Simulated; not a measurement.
# V2F6, a composed functional: a self-consistent calculation at fixed positions

Program: an electronic-structure code (development build), plane waves with its own PAW datasets. The cell is a slab in vacuum. It was generated, and needn't be a real material.

## Input

Lengths are in Å, energies in eV and positions fractional. Keys for the starting density, mixing and convergence are left out.

```yaml
crystal:
  lattice:
    - [5.085139, 0.0, 0.0]
    - [2.486573, -4.345494, 0.0]
    - [0.0, 0.0, 14.510585]
  atoms:
    - { symbol: V, position: [0.966966, 0.951831, 0.042664], spin: 2.0 }
    - { symbol: V, position: [0.31068, 0.292668, 0.191251], spin: -2.0 }
    - { symbol: F, position: [0.396796, 0.953724, 0.26225], spin: 0.0 }
    - { symbol: F, position: [0.985392, 0.575155, 0.258007], spin: 0.0 }
    - { symbol: F, position: [0.59106, 0.353865, 0.25311], spin: 0.0 }
    - { symbol: F, position: [0.25366, 0.617201, 0.107998], spin: 0.0 }
    - { symbol: F, position: [0.641418, 0.009122, 0.111667], spin: 0.0 }
    - { symbol: F, position: [0.03134, 0.228886, 0.111024], spin: 0.0 }
kpoints:
  mp_grid: { grid: [4, 4, 1], shift: [0.0, 0.0, 0.0] }
magnetization:
  spin_polarized: true
scf:
  occupations: { method: fermi_dirac, width: 0.131 }
hamiltonian:
  pseudopotentials: { kind: paw }
  xc: { exchange: r2scan, correlation: pbesol }
basis:
  ecutwfc: 500
```

## Result

- Free energy: -10712.5428 eV per cell, -1339.0679 eV per atom (its zero depends on the PAW datasets)
- Energy extrapolated to zero smearing: -10712.5247 eV per cell
- Valence electrons: 68
- k-points at the start of the run: 10
- Spin: collinear
- Total spin moment of the cell: about 2.0 μB

Electrons near each atom are the smooth valence density's integral over a sphere (radii in Å: V 1.40, F 0.96). The spheres may overlap, only waves up to 11 Å⁻¹ are summed, and the values aren't ionic charges. The spin moments are the program's own, from other spheres that don't overlap.

| Atom | Electrons | Spin moment, μB |
|---|---|---|
| V 1 | 12.73 | 1.90 |
| V 2 | 13.29 | -0.79 |
| F 3 | 6.68 | 0.02 |
| F 4 | 6.68 | 0.03 |
| F 5 | 6.69 | 0.00 |
| F 6 | 6.83 | 0.01 |
| F 7 | 6.83 | 0.01 |
| F 8 | 6.81 | 0.01 |

Long-wave Fourier components of the smooth valence density, as its integral over the cell times exp(-iG·r), in electrons:

| h k l | d, Å | Re | Im |
|---|---|---|---|
| 0 0 1 | 14.511 | 31.4 | -49.4 |
| 0 0 2 | 7.255 | -15.2 | -31.7 |
| 0 0 3 | 4.837 | -8.56 | -0.83 |
| 1 0 0 | 4.414 | 4.25 | -9.57 |
| 1 1 0 | 4.364 | -2.40 | 13.7 |
| 0 1 0 | 4.346 | 6.08 | -9.23 |
| 1 0 1 | 4.223 | 0.62 | 0.33 |
| 1 0 -1 | 4.223 | 19.1 | -6.73 |
| 1 1 1 | 4.179 | 14.5 | 18.0 |
| 1 1 -1 | 4.179 | -1.96 | 1.26 |
| 0 1 1 | 4.163 | 0.05 | -0.85 |
| 0 1 -1 | 4.163 | 19.7 | -4.10 |
| 1 0 2 | 3.771 | 7.94 | 2.38 |
| 1 0 -2 | 3.771 | 21.6 | 11.7 |

This state isn't known to be the ground state.
